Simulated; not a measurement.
# K2O6NH3, PBE: a self-consistent calculation at fixed positions

Program: an electronic-structure code (development build), plane waves with its own PAW datasets. The cell is a known structure type with other elements put in, then strained and with its atoms displaced. It was generated, and needn't be a real material.

## Input

Lengths are in Å, energies in eV and positions fractional. Keys for the starting density, mixing and convergence are left out.

```yaml
crystal:
  lattice:
    - [3.495048, 6.107662, 0.160283]
    - [-3.480682, 6.099368, 0.077933]
    - [0.04534, 0.075724, 3.997108]
  atoms:
    - { symbol: K, position: [0.329929, 0.337669, 0.988248] }
    - { symbol: K, position: [0.664682, 0.679158, 0.993701] }
    - { symbol: O, position: [0.175487, 0.002892, 0.982744] }
    - { symbol: O, position: [0.007316, 0.811115, 0.031828] }
    - { symbol: O, position: [0.816044, 0.178335, 0.003049] }
    - { symbol: "N", position: [0.004536, 0.992671, 0.982418] }
    - { symbol: O, position: [0.451773, 0.551714, 0.508091] }
    - { symbol: O, position: [0.53526, 0.010623, 0.4905] }
    - { symbol: O, position: [0.007112, 0.437137, 0.498848] }
    - { symbol: H, position: [0.305807, 0.698236, 0.490554] }
    - { symbol: H, position: [0.68428, 0.001629, 0.497608] }
    - { symbol: H, position: [0.995667, 0.308501, 0.519625] }
kpoints:
  mp_grid: { grid: [3, 3, 5], shift: [0.0, 0.0, 0.5] }
magnetization:
  spin_polarized: false
scf:
  occupations: { method: fermi_dirac }
  lower_state_search: "off"
hamiltonian:
  pseudopotentials: { kind: paw }
  xc: pbe
basis:
  ecutwfc: 420
```

## Result

- Free energy: -6905.4398 eV per cell, -575.4533 eV per atom (its zero depends on the PAW datasets)
- Energy extrapolated to zero smearing: -6905.2096 eV per cell
- Valence electrons: 62
- k-points at the start of the run: 23
- Spin: not polarised

Electrons near each atom are the smooth valence density's integral over a sphere (radii in Å: K 1.40, O 0.95, N 1.02, H 0.66). The spheres may overlap, only waves up to 11 Å⁻¹ are summed, and the values aren't ionic charges.

| Atom | Electrons |
|---|---|
| K 1 | 7.84 |
| K 2 | 7.83 |
| O 3 | 5.94 |
| O 4 | 5.87 |
| O 5 | 5.81 |
| N 6 | 6.53 |
| O 7 | 5.59 |
| O 8 | 5.60 |
| O 9 | 5.67 |
| H 10 | 0.93 |
| H 11 | 0.93 |
| H 12 | 1.11 |

Long-wave Fourier components of the smooth valence density, as its integral over the cell times exp(-iG·r), in electrons:

| h k l | d, Å | Re | Im |
|---|---|---|---|
| 1 1 0 | 6.100 | 1.70 | 0.12 |
| 1 0 0 | 6.059 | 1.97 | -1.07 |
| 0 1 0 | 6.050 | 2.37 | -0.16 |
| 0 0 1 | 3.994 | 13.7 | 0.50 |
| 2 1 0 | 3.516 | 9.86 | -2.07 |
| 1 2 0 | 3.510 | 9.16 | 2.25 |
| 1 -1 0 | 3.487 | 9.07 | 2.60 |
| 1 1 1 | 3.402 | 11.5 | 1.11 |
| 1 0 1 | 3.396 | 11.5 | -0.28 |
| 0 1 -1 | 3.335 | 9.42 | 1.38 |
| 0 1 1 | 3.332 | 11.2 | 0.68 |
| 1 1 -1 | 3.284 | 8.81 | 0.55 |
| 1 0 -1 | 3.276 | 9.68 | 0.91 |
| 2 2 0 | 3.050 | 8.57 | 0.83 |

This state isn't known to be the ground state.
